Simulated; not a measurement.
# Ni2Sb2MnTl, PBE: a self-consistent calculation at fixed positions

Program: an electronic-structure code (development build), plane waves with its own PAW datasets. The cell is a crystal's, with a point defect. It was generated, and needn't be a real material.

## Input

Lengths are in Å, energies in eV and positions fractional. Keys for the starting density, mixing and convergence are left out.

```yaml
crystal:
  lattice:
    - [-3.030735, -0.00333, 3.077884]
    - [3.041473, -0.004292, 3.088622]
    - [-0.000962, 6.098553, -0.007622]
  atoms:
    - { symbol: Ni, position: [0.003131, 0.492002, 0.248973] }
    - { symbol: Ni, position: [0.495819, 0.99126, 0.75353] }
    - { symbol: Sb, position: [0.0085, 0.996897, 0.499123] }
    - { symbol: Sb, position: [0.510507, 0.500533, 0.004298] }
    - { symbol: Mn, position: [0.00323, 0.005684, 0.003171] }
    - { symbol: Tl, position: [0.489508, 0.507133, 0.503035] }
kpoints:
  mp_grid: { grid: [4, 4, 3], shift: [0.0, 0.5, 0.0] }
magnetization:
  spin_polarized: false
scf:
  occupations: { method: fermi_dirac }
  lower_state_search: "off"
hamiltonian:
  pseudopotentials: { kind: paw }
  xc: pbe
basis:
  ecutwfc: 420
```

## Result

- Free energy: -39989.5561 eV per cell, -6664.9260 eV per atom (its zero depends on the PAW datasets)
- Energy extrapolated to zero smearing: -39989.3843 eV per cell
- Valence electrons: 94
- k-points at the start of the run: 24
- Spin: not polarised

Electrons near each atom are the smooth valence density's integral over a sphere (radii in Å: Ni 1.38, Sb 1.40, Mn 1.40, Tl 1.40). The spheres may overlap, only waves up to 11 Å⁻¹ are summed, and the values aren't ionic charges.

| Atom | Electrons |
|---|---|
| Ni 1 | 17.80 |
| Ni 2 | 17.77 |
| Sb 3 | 13.20 |
| Sb 4 | 13.17 |
| Mn 5 | 14.19 |
| Tl 6 | 11.54 |

Long-wave Fourier components of the smooth valence density, as its integral over the cell times exp(-iG·r), in electrons:

| h k l | d, Å | Re | Im |
|---|---|---|---|
| 0 0 1 | 6.098 | 3.14 | -0.48 |
| 0 1 0 | 4.334 | 3.05 | 0.30 |
| 1 0 0 | 4.319 | 3.09 | -1.43 |
| 0 1 -1 | 3.536 | 1.20 | -30.0 |
| 0 1 1 | 3.530 | -1.92 | 28.1 |
| 1 0 -1 | 3.527 | -0.91 | 30.9 |
| 1 0 1 | 3.522 | -0.67 | -27.9 |
| 1 1 0 | 3.083 | 8.14 | -2.93 |
| 0 0 2 | 3.049 | 7.94 | -0.65 |
| 1 -1 0 | 3.036 | 7.85 | 1.08 |
| 1 1 -1 | 2.754 | 2.50 | -0.70 |
| 1 1 1 | 2.749 | 3.79 | -1.30 |
| 1 -1 1 | 2.718 | 3.73 | -0.79 |
| 1 -1 -1 | 2.718 | 2.72 | -0.06 |

This state isn't known to be the ground state.
